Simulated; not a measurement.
# AuCl2, a composed functional: a self-consistent calculation at fixed positions

Program: an electronic-structure code (development build), plane waves with its own PAW datasets. The cell is a known structure type with other elements put in, then strained and with its atoms displaced. It was generated, and needn't be a real material.

## Input

Lengths are in Å, energies in eV and positions fractional. Keys for the starting density, mixing and convergence are left out.

```yaml
crystal:
  lattice:
    - [3.810615, 0.006001, -0.030186]
    - [-1.900111, 3.308429, 0.026593]
    - [-1.949207, 1.120883, 5.801038]
  atoms:
    - { symbol: Au, position: [0.937905, 0.987871, 0.935561] }
    - { symbol: Cl, position: [0.246998, 0.794238, 0.668985] }
    - { symbol: Cl, position: [0.77807, 0.307877, 0.258096] }
kpoints:
  mp_grid: { grid: [6, 6, 3], shift: [0.5, 0.5, 0.5] }
magnetization:
  spin_polarized: false
scf:
  occupations: { method: fermi_dirac }
  lower_state_search: "off"
hamiltonian:
  pseudopotentials: { kind: paw }
  xc: { exchange: r2scan, correlation: pbe }
basis:
  ecutwfc: 500
```

## Result

- Free energy: -15328.8331 eV per cell, -5109.6110 eV per atom (its zero depends on the PAW datasets)
- Energy extrapolated to zero smearing: -15328.7681 eV per cell
- Valence electrons: 33
- k-points at the start of the run: 54
- Spin: not polarised

Electrons near each atom are the smooth valence density's integral over a sphere (radii in Å: Au 1.40, Cl 1.28). The spheres may overlap, only waves up to 11 Å⁻¹ are summed, and the values aren't ionic charges.

| Atom | Electrons |
|---|---|
| Au 1 | 17.49 |
| Cl 2 | 6.13 |
| Cl 3 | 6.07 |

Long-wave Fourier components of the smooth valence density, as its integral over the cell times exp(-iG·r), in electrons:

| h k l | d, Å | Re | Im |
|---|---|---|---|
| 0 0 1 | 5.782 | 11.9 | 5.67 |
| 1 -1 -1 | 3.250 | 14.1 | -1.11 |
| 0 1 0 | 3.248 | 12.1 | 1.05 |
| 1 0 0 | 3.243 | 12.2 | 4.67 |
| 1 0 -1 | 3.101 | 5.25 | 2.00 |
| 0 1 1 | 3.101 | 3.81 | 6.22 |
| 1 -1 0 | 3.065 | 4.43 | 1.99 |
| 0 0 2 | 2.891 | 2.75 | 5.76 |
| 1 -1 -2 | 2.647 | 13.9 | -6.00 |
| 0 1 -1 | 2.623 | 14.4 | -6.14 |
| 1 0 1 | 2.617 | 12.3 | 8.18 |
| 1 0 -2 | 2.406 | 10.3 | -4.83 |
| 0 1 2 | 2.404 | 8.42 | 7.58 |
| 1 -1 1 | 2.370 | 8.17 | 6.71 |

This state isn't known to be the ground state.
